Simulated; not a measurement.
# Ba2O6ZnSb, r2SCAN0: a self-consistent calculation at fixed positions

Program: an electronic-structure code (development build), plane waves with its own PAW datasets. The cell is a known structure type with other elements put in, at an estimated volume. It was generated, and needn't be a real material.

## Input

Lengths are in Å, energies in eV and positions fractional. Keys for the starting density, mixing and convergence are left out.

```yaml
crystal:
  lattice:
    - [0.0, 4.099195, 4.099195]
    - [4.099195, 0.0, 4.099195]
    - [4.099195, 4.099195, 0.0]
  atoms:
    - { symbol: Ba, position: [0.25, 0.25, 0.25] }
    - { symbol: Ba, position: [0.75, 0.75, 0.75] }
    - { symbol: O, position: [0.765, 0.235, 0.235] }
    - { symbol: O, position: [0.235, 0.765, 0.235] }
    - { symbol: O, position: [0.235, 0.765, 0.765] }
    - { symbol: O, position: [0.765, 0.235, 0.765] }
    - { symbol: O, position: [0.235, 0.235, 0.765] }
    - { symbol: O, position: [0.765, 0.765, 0.235] }
    - { symbol: Zn, position: [0.5, 0.5, 0.5] }
    - { symbol: Sb, position: [0.0, 0.0, 0.0] }
kpoints:
  mp_grid: { grid: [2, 2, 2], shift: [0, 0, 0] }
magnetization:
  spin_polarized: false
scf:
  occupations: { method: fermi_dirac }
hamiltonian:
  pseudopotentials: { kind: paw }
  xc: r2scan0
basis:
  ecutwfc: 500
```

## Result

The hybrid ran on the mesh above. Its free energy and density were then corrected to a 4×4×4 mesh, by adding the change that an r2SCAN run showed between the two meshes.

- Free energy: -25166.3834 eV per cell, -2516.6383 eV per atom (its zero depends on the PAW datasets)
- Valence electrons: 83
- k-points at the start of the run: 3
- Spin: not polarised

Electrons near each atom are the smooth valence density's integral over a sphere (radii in Å: Ba 1.40, O 0.95, Zn 1.40, Sb 1.40). The spheres may overlap, only waves up to 11 Å⁻¹ are summed, and the values aren't ionic charges.

| Atom | Electrons |
|---|---|
| Ba 1 | 7.35 |
| Ba 2 | 7.35 |
| O 3 | 5.75 |
| O 4 | 5.75 |
| O 5 | 5.75 |
| O 6 | 5.75 |
| O 7 | 5.75 |
| O 8 | 5.75 |
| Zn 9 | 11.18 |
| Sb 10 | 14.46 |

Long-wave Fourier components of the smooth valence density, as its integral over the cell times exp(-iG·r), in electrons:

| h k l | d, Å | Re | Im |
|---|---|---|---|
| 0 0 1 | 4.733 | 4.50 | 0.00 |
| 0 1 0 | 4.733 | 4.50 | 0.00 |
| 1 0 0 | 4.733 | 4.50 | 0.00 |
| 1 1 1 | 4.733 | 4.50 | 0.00 |
| 0 1 1 | 4.099 | 20.2 | 0.00 |
| 1 0 1 | 4.099 | 20.2 | 0.00 |
| 1 1 0 | 4.099 | 20.2 | 0.00 |
| 0 1 -1 | 2.899 | 14.5 | 0.00 |
| 1 0 -1 | 2.899 | 14.5 | 0.00 |
| 1 1 2 | 2.899 | 14.5 | 0.00 |
| 1 2 1 | 2.899 | 14.5 | 0.00 |
| 1 -1 0 | 2.899 | 14.5 | 0.00 |
| 2 1 1 | 2.899 | 14.5 | 0.00 |
| 0 1 2 | 2.472 | -0.86 | 0.00 |

This state isn't known to be the ground state.
